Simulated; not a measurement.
# SCH2, PBE: a self-consistent calculation at fixed positions

Program: an electronic-structure code (development build), plane waves with its own PAW datasets. The system is an isolated atom, molecule or cluster in a periodic box.

## Input

Lengths are in Å, energies in eV and positions fractional. Keys for the starting density, mixing and convergence are left out.

```yaml
crystal:
  lattice:
    - [9.946496, 0.0, 0.0]
    - [0.0, 10.583168, 0.0]
    - [0.0, 0.0, 9.808729]
  atoms:
    - { symbol: S, position: [0.423003706, 0.397556247, 0.571055031] }
    - { symbol: C, position: [0.510059737, 0.508645547, 0.505312849] }
    - { symbol: H, position: [0.576996294, 0.492187852, 0.428944969] }
    - { symbol: H, position: [0.487343733, 0.602443753, 0.521548073] }
kpoints:
  mp_grid: { grid: [1, 1, 1], shift: [0.0, 0.0, 0.0] }
magnetization:
  spin_polarized: false
scf:
  occupations: { method: fixed }
  lower_state_search: "off"
hamiltonian:
  pseudopotentials: { kind: paw }
  xc: pbe
basis:
  ecutwfc: 420
```

## Result

- Free energy: -1183.4804 eV per cell, -295.8701 eV per atom (its zero depends on the PAW datasets)
- Valence electrons: 12
- k-points at the start of the run: 1
- Spin: not polarised

Electrons near each atom are the smooth valence density's integral over a sphere (radii in Å: S 1.32, C 1.06, H 0.66). The spheres may overlap, only waves up to 11 Å⁻¹ are summed, and the values aren't ionic charges.

| Atom | Electrons |
|---|---|
| S 1 | 5.62 |
| C 2 | 4.51 |
| H 3 | 0.97 |
| H 4 | 0.95 |

Long-wave Fourier components of the smooth valence density, as its integral over the cell times exp(-iG·r), in electrons:

| h k l | d, Å | Re | Im |
|---|---|---|---|
| 0 1 0 | 10.583 | -10.0 | -2.73 |
| 1 0 0 | 9.947 | -10.5 | -2.06 |
| 0 0 1 | 9.809 | -10.6 | 2.31 |
| 1 1 0 | 7.248 | 7.40 | 3.57 |
| 1 -1 0 | 7.248 | 10.2 | -0.73 |
| 0 1 1 | 7.194 | 10.1 | 0.50 |
| 0 1 -1 | 7.194 | 7.62 | 3.89 |
| 1 0 1 | 6.984 | 10.5 | -0.24 |
| 1 0 -1 | 6.984 | 8.08 | 3.53 |
| 1 1 1 | 5.829 | -8.67 | -2.03 |
| 1 1 -1 | 5.829 | -4.72 | -3.65 |
| 1 -1 1 | 5.829 | -8.97 | 2.55 |
| 1 -1 -1 | 5.829 | -9.01 | -1.35 |
| 0 2 0 | 5.292 | 5.69 | 3.33 |

This state isn't known to be the ground state.
